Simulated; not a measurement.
# Bi2Cd2Cl2S4, r2SCANh: a self-consistent calculation at fixed positions

Program: an electronic-structure code (development build), plane waves with its own PAW datasets. The cell is a known structure type with other elements put in, then strained and with its atoms displaced. It was generated, and needn't be a real material.

## Input

Lengths are in Å, energies in eV and positions fractional. Keys for the starting density, mixing and convergence are left out.

```yaml
crystal:
  lattice:
    - [0.029505, 3.88943, 0.082381]
    - [6.615292, -1.896646, -0.024682]
    - [0.127342, -0.199187, -9.781222]
  atoms:
    - { symbol: Bi, position: [0.272971, 0.57533, 0.319919] }
    - { symbol: Bi, position: [0.703119, 0.421198, 0.694155] }
    - { symbol: Cd, position: [0.985061, 0.006192, 0.508348] }
    - { symbol: Cd, position: [0.00228, 0.009282, 0.999268] }
    - { symbol: Cl, position: [0.366885, 0.733198, 0.927387] }
    - { symbol: Cl, position: [0.62372, 0.274994, 0.075203] }
    - { symbol: S, position: [0.935123, 0.838962, 0.25751] }
    - { symbol: S, position: [0.095288, 0.169275, 0.7424] }
    - { symbol: S, position: [0.34632, 0.705874, 0.556196] }
    - { symbol: S, position: [0.660197, 0.271659, 0.440577] }
kpoints:
  mp_grid: { grid: [3, 2, 1], shift: [0, 0, 0] }
magnetization:
  spin_polarized: false
scf:
  occupations: { method: fermi_dirac }
hamiltonian:
  pseudopotentials: { kind: paw }
  xc: r2scanh
basis:
  ecutwfc: 500
```

## Result

The hybrid ran on the mesh above. Its free energy and density were then corrected to a 5×3×2 mesh, by adding the change that an r2SCAN run showed between the two meshes.

- Free energy: -47153.4999 eV per cell, -4715.3500 eV per atom (its zero depends on the PAW datasets)
- Valence electrons: 108
- k-points at the start of the run: 4
- Spin: not polarised

Electrons near each atom are the smooth valence density's integral over a sphere (radii in Å: Bi 1.40, Cd 1.40, Cl 1.28, S 1.32). The spheres may overlap, only waves up to 11 Å⁻¹ are summed, and the values aren't ionic charges.

| Atom | Electrons |
|---|---|
| Bi 1 | 12.70 |
| Bi 2 | 12.65 |
| Cd 3 | 18.65 |
| Cd 4 | 18.46 |
| Cl 5 | 6.18 |
| Cl 6 | 6.19 |
| S 7 | 5.32 |
| S 8 | 5.40 |
| S 9 | 5.37 |
| S 10 | 5.32 |

Long-wave Fourier components of the smooth valence density, as the integral over the cell of the density times exp(-iG·r), in electrons:

| h k l | d, Å | Re | Im |
|---|---|---|---|
| 0 0 1 | 9.775 | -9.74 | 1.31 |
| 0 1 0 | 6.629 | 15.1 | -2.21 |
| 0 1 1 | 5.515 | 18.2 | -0.03 |
| 0 1 -1 | 5.459 | -1.65 | -0.95 |
| 0 0 2 | 4.888 | 22.2 | -0.18 |
| 0 1 2 | 3.955 | 27.6 | -2.64 |
| 0 1 -2 | 3.913 | 47.1 | 1.50 |
| 1 0 0 | 3.745 | 22.1 | 0.16 |
| 1 -1 0 | 3.714 | 20.6 | 2.08 |
| 1 0 -1 | 3.541 | 7.76 | -0.35 |
| 1 -1 -1 | 3.523 | -6.69 | -4.63 |
| 1 0 1 | 3.455 | -9.02 | -1.56 |
| 1 -1 1 | 3.424 | 9.04 | -0.48 |
| 0 2 0 | 3.315 | 21.8 | -2.81 |

This state isn't known to be the ground state.
